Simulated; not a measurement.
# SmN, PBE +U with spin-orbit coupling: a self-consistent calculation at fixed positions

Program: an electronic-structure code (development build), plane waves with its own PAW datasets. The cell matches entry 1537955 of the Crystallography Open Database, at 1.014 times its volume per atom.

## Input

Lengths are in Å, energies in eV and positions fractional. Keys for the starting density, mixing and convergence are left out.

```yaml
crystal:
  lattice:
    - [0.0, 2.525925, 2.525925]
    - [2.525925, 0.0, 2.525925]
    - [2.525925, 2.525925, 0.0]
  atoms:
    - { symbol: Sm, position: [0.0, 0.0, 0.0], spin: 5, spin_axis: [0.0, 0.70711, 0.70711] }
    - { symbol: "N", position: [0.5, 0.5, 0.5] }
kpoints:
  mp_grid: { grid: [6, 6, 6], shift: [0.0, 0.0, 0.0] }
magnetization:
  noncollinear: true
  spin_orbit: true
scf:
  occupations: { method: fermi_dirac, width: 0.031 }
hamiltonian:
  pseudopotentials: { kind: paw_fr }
  xc: pbe
  hubbard:
    sites: [{ species: Sm, l: f, u_eff: 5.19 }]
    projectors: all-electron-ortho-atomic
basis:
  ecutwfc: 420
```

## Result

- Free energy: -8638.5166 eV per cell, -4319.2583 eV per atom (its zero depends on the PAW datasets)
- Energy extrapolated to zero smearing: -8638.5163 eV per cell
- Valence electrons: 21
- k-points at the start of the run: 46
- Spin: spinor wavefunctions
- Total spin moment of the cell: about (0.0, 3.5, 3.5) μB

Electrons near each atom are the smooth valence density's integral over a sphere (radii in Å: Sm 1.40, N 1.02). The spheres may overlap, only waves up to 11 Å⁻¹ are summed, and the values aren't ionic charges. The spin moments are the program's own, under a smooth weight round each atom that overlaps its neighbours', so an atom can show some of a neighbour's spin and they needn't add up to the total.

| Atom | Electrons | Spin moment (x, y, z), μB |
|---|---|---|
| Sm 1 | 13.69 | 0.00, 3.34, 3.34 |
| N 2 | 4.78 | 0.00, -0.04, -0.04 |

Eigenvalues of the Hubbard occupation matrices (spin and orbital together):

- Sm 1 4f: 0.00 0.01 0.01 0.01 0.01 0.02 0.02 0.04 0.04 0.99 0.99 0.99 0.99 0.99

Long-wave Fourier components of the smooth valence density, as its integral over the cell times exp(-iG·r), in electrons:

| h k l | d, Å | Re | Im |
|---|---|---|---|
| 0 0 1 | 2.917 | 4.95 | 0.00 |
| 0 1 0 | 2.917 | 4.95 | 0.00 |
| 1 0 0 | 2.917 | 4.95 | 0.00 |
| 1 1 1 | 2.917 | 4.95 | 0.00 |
| 0 1 1 | 2.526 | 10.1 | 0.00 |
| 1 0 1 | 2.526 | 10.1 | 0.00 |
| 1 1 0 | 2.526 | 10.1 | 0.00 |
| 0 1 -1 | 1.786 | 5.58 | 0.00 |
| 1 0 -1 | 1.786 | 5.59 | 0.00 |
| 1 1 2 | 1.786 | 5.59 | 0.00 |
| 1 2 1 | 1.786 | 5.59 | 0.00 |
| 1 -1 0 | 1.786 | 5.59 | 0.00 |
| 2 1 1 | 1.786 | 5.58 | 0.00 |
| 0 1 2 | 1.523 | 1.68 | 0.00 |

A later search on this cell and these settings reached a state 4.4 meV per atom lower, so the state above isn't the ground state. An open f shell has many self-consistent states, and a run often ends in a higher one.
